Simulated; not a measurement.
# ZrGa2, PBE: a self-consistent calculation at fixed positions

Program: an electronic-structure code (development build), plane waves with its own PAW datasets. The cell is a known structure type with other elements put in, then strained and with its atoms displaced. It was generated, and needn't be a real material.

## Input

Lengths are in Å, energies in eV and positions fractional. Keys for the starting density, mixing and convergence are left out.

```yaml
crystal:
  lattice:
    - [2.092331, 3.736012, 0.031531]
    - [-2.148879, 3.768661, 0.060897]
    - [-0.024241, 0.04405, 3.597172]
  atoms:
    - { symbol: Zr, position: [0.988002, 0.96961, 0.987121] }
    - { symbol: Ga, position: [0.357988, 0.329621, 0.50993] }
    - { symbol: Ga, position: [0.632389, 0.676192, 0.488858] }
kpoints:
  mp_grid: { grid: [5, 5, 5], shift: [0.0, 0.5, 0.0] }
magnetization:
  spin_polarized: false
scf:
  occupations: { method: fermi_dirac }
  lower_state_search: "off"
hamiltonian:
  pseudopotentials: { kind: paw }
  xc: pbe
basis:
  ecutwfc: 420
```

## Result

- Free energy: -11751.0236 eV per cell, -3917.0079 eV per atom (its zero depends on the PAW datasets)
- Energy extrapolated to zero smearing: -11751.0053 eV per cell
- Valence electrons: 38
- k-points at the start of the run: 63
- Spin: not polarised

Electrons near each atom are the smooth valence density's integral over a sphere (radii in Å: Zr 1.40, Ga 1.40). The spheres may overlap, only waves up to 11 Å⁻¹ are summed, and the values aren't ionic charges.

| Atom | Electrons |
|---|---|
| Zr 1 | 9.94 |
| Ga 2 | 12.29 |
| Ga 3 | 12.27 |

Long-wave Fourier components of the smooth valence density, as its integral over the cell times exp(-iG·r), in electrons:

| h k l | d, Å | Re | Im |
|---|---|---|---|
| 1 1 0 | 3.751 | -0.39 | 1.88 |
| 0 1 0 | 3.716 | -2.18 | 1.58 |
| 1 0 0 | 3.668 | -5.88 | 0.15 |
| 0 0 1 | 3.596 | -12.8 | 0.51 |
| 1 1 1 | 2.628 | 9.79 | 1.77 |
| 0 1 1 | 2.615 | 13.4 | 1.19 |
| 1 0 1 | 2.568 | 16.3 | 1.13 |
| 1 0 -1 | 2.567 | 14.6 | 0.24 |
| 1 1 -1 | 2.565 | 11.8 | 0.93 |
| 0 1 -1 | 2.554 | 11.3 | 0.37 |
| 1 2 0 | 2.168 | 17.9 | 1.55 |
| 2 1 0 | 2.140 | 17.1 | 1.78 |
| 1 -1 0 | 2.120 | 17.5 | 0.28 |
| 1 2 1 | 1.880 | -10.5 | 1.50 |

This state isn't known to be the ground state.
